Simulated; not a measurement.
# Pb2Tl4Zr2S8, r2SCAN: a self-consistent calculation at fixed positions

Program: an electronic-structure code (development build), plane waves with its own PAW datasets. The cell is strained, with displaced atoms. It was generated, and needn't be a real material.

## Input

Lengths are in Å, energies in eV and positions fractional. Keys for the starting density, mixing and convergence are left out.

```yaml
crystal:
  lattice:
    - [-0.145606, 8.140793, 0.123748]
    - [7.997194, -4.207378, -0.071558]
    - [2.272632, -0.135263, -6.364715]
  atoms:
    - { symbol: Pb, position: [0.635277, 0.00143, 0.729815] }
    - { symbol: Pb, position: [0.39823, 0.023857, 0.258432] }
    - { symbol: Tl, position: [0.612081, 0.519169, 0.753923] }
    - { symbol: Tl, position: [0.11162, 0.481385, 0.691989] }
    - { symbol: Tl, position: [0.367447, 0.472962, 0.286444] }
    - { symbol: Tl, position: [0.85059, 0.478194, 0.241982] }
    - { symbol: Zr, position: [0.141621, 0.008521, 0.784312] }
    - { symbol: Zr, position: [0.86579, 0.00406, 0.24546] }
    - { symbol: S, position: [0.207616, 0.190381, 0.965521] }
    - { symbol: S, position: [0.004946, 0.808796, 0.502304] }
    - { symbol: S, position: [0.780035, 0.807611, 0.982676] }
    - { symbol: S, position: [0.007109, 0.203119, 0.496134] }
    - { symbol: S, position: [0.472657, 0.231585, 0.534549] }
    - { symbol: S, position: [0.222206, 0.793659, 0.021885] }
    - { symbol: S, position: [0.54372, 0.790124, 0.502733] }
    - { symbol: S, position: [0.734181, 0.1964, 0.028268] }
kpoints:
  mp_grid: { grid: [3, 3, 3], shift: [0.5, 0.0, 0.5] }
magnetization:
  spin_polarized: false
scf:
  occupations: { method: fermi_dirac }
  lower_state_search: "off"
hamiltonian:
  pseudopotentials: { kind: paw }
  xc: r2scan
basis:
  ecutwfc: 500
```

## Result

- Free energy: -85327.3643 eV per cell, -5332.9603 eV per atom (its zero depends on the PAW datasets)
- Energy extrapolated to zero smearing: -85327.3640 eV per cell
- Valence electrons: 152
- k-points at the start of the run: 14
- Spin: not polarised

Electrons near each atom are the smooth valence density's integral over a sphere (radii in Å: Pb 1.40, Tl 1.40, Zr 1.40, S 1.32). The spheres may overlap, only waves up to 11 Å⁻¹ are summed, and the values aren't ionic charges.

| Atom | Electrons |
|---|---|
| Pb 1 | 11.95 |
| Pb 2 | 11.92 |
| Tl 3 | 11.20 |
| Tl 4 | 11.16 |
| Tl 5 | 11.22 |
| Tl 6 | 11.17 |
| Zr 7 | 10.10 |
| Zr 8 | 9.75 |
| S 9 | 5.56 |
| S 10 | 5.29 |
| S 11 | 5.35 |
| S 12 | 5.38 |
| S 13 | 5.35 |
| S 14 | 5.34 |
| S 15 | 5.37 |
| S 16 | 5.38 |

Long-wave Fourier components of the smooth valence density, as its integral over the cell times exp(-iG·r), in electrons:

| h k l | d, Å | Re | Im |
|---|---|---|---|
| 0 1 0 | 7.458 | 12.2 | -6.24 |
| 1 -1 0 | 7.211 | 3.96 | 0.65 |
| 1 0 0 | 7.074 | -2.47 | 2.61 |
| 0 0 1 | 6.360 | -5.44 | 0.47 |
| 0 1 1 | 5.923 | 3.53 | 1.66 |
| 1 -1 -1 | 5.294 | 4.17 | -11.9 |
| 1 0 1 | 5.078 | 3.67 | 3.18 |
| 1 0 -1 | 4.444 | 3.42 | 1.93 |
| 1 -1 1 | 4.376 | -3.43 | -2.15 |
| 1 -2 0 | 4.286 | -4.75 | -1.95 |
| 1 -2 -1 | 4.200 | -0.18 | 1.98 |
| 1 1 0 | 4.200 | -5.27 | 1.40 |
| 0 1 -1 | 4.192 | 8.92 | 0.61 |
| 2 -1 0 | 4.067 | -5.76 | -0.97 |

This state isn't known to be the ground state.
